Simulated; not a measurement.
# Bi2ClO4Ho, a composed functional: a self-consistent calculation at fixed positions

Program: an electronic-structure code (development build), plane waves with its own PAW datasets. The cell is a crystal's, with a point defect. It was generated, and needn't be a real material.

## Input

Lengths are in Å, energies in eV and positions fractional. Keys for the starting density, mixing and convergence are left out.

```yaml
crystal:
  lattice:
    - [3.748314, -0.011933, -0.058191]
    - [-0.011933, 3.707024, -0.003723]
    - [-0.134316, -0.008594, 8.71541]
  atoms:
    - { symbol: Bi, position: [0.994787, 0.955128, 0.980532] }
    - { symbol: Cl, position: [0.015358, 0.988235, 0.510808] }
    - { symbol: O, position: [0.497181, 0.007901, 0.849554] }
    - { symbol: O, position: [0.007269, 0.461258, 0.854015] }
    - { symbol: O, position: [0.518982, 0.982433, 0.155352] }
    - { symbol: O, position: [0.007979, 0.477484, 0.140282] }
    - { symbol: Ho, position: [0.488294, 0.499607, 0.727167] }
    - { symbol: Bi, position: [0.512951, 0.509462, 0.281307] }
kpoints:
  mp_grid: { grid: [5, 5, 2], shift: [0.5, 0.0, 0.0] }
magnetization:
  spin_polarized: false
scf:
  occupations: { method: fermi_dirac }
  lower_state_search: "off"
hamiltonian:
  pseudopotentials: { kind: paw }
  xc: { exchange: { pbe: 0.22, slater: 0.78 }, correlation: pbesol }
basis:
  ecutwfc: 420
```

## Result

- Free energy: -38543.5120 eV per cell, -4817.9390 eV per atom (its zero depends on the PAW datasets)
- Energy extrapolated to zero smearing: -38543.1668 eV per cell
- Valence electrons: 82
- k-points at the start of the run: 26
- Spin: not polarised

Electrons near each atom are the smooth valence density's integral over a sphere (radii in Å: Bi 1.40, Cl 1.28, O 0.95, Ho 1.40). The spheres may overlap, only waves up to 11 Å⁻¹ are summed, and the values aren't ionic charges.

| Atom | Electrons |
|---|---|
| Bi 1 | 13.06 |
| Cl 2 | 6.14 |
| O 3 | 5.77 |
| O 4 | 5.77 |
| O 5 | 5.68 |
| O 6 | 5.65 |
| Ho 7 | 19.32 |
| Bi 8 | 12.89 |

Long-wave Fourier components of the smooth valence density, as the integral over the cell of the density times exp(-iG·r), in electrons:

| h k l | d, Å | Re | Im |
|---|---|---|---|
| 0 0 1 | 8.712 | 15.6 | 8.21 |
| 0 0 2 | 4.356 | -16.4 | 1.38 |
| 1 0 0 | 3.747 | -10.8 | -0.47 |
| 0 1 0 | 3.707 | -11.0 | 1.86 |
| 1 0 -1 | 3.481 | 6.89 | 5.05 |
| 0 1 -1 | 3.414 | 6.66 | 5.79 |
| 0 1 1 | 3.408 | 9.15 | -3.66 |
| 1 0 1 | 3.404 | 11.4 | -3.72 |
| 0 0 3 | 2.904 | -2.78 | -2.58 |
| 1 0 -2 | 2.885 | 31.3 | -1.72 |
| 0 1 -2 | 2.826 | 27.8 | -0.14 |
| 0 1 2 | 2.820 | 28.7 | 4.40 |
| 1 0 2 | 2.798 | 30.2 | 2.10 |
| 1 -1 0 | 2.644 | 12.5 | 1.16 |

This state isn't known to be the ground state. Spin polarisation was switched off, and a magnetic state may lie much lower.
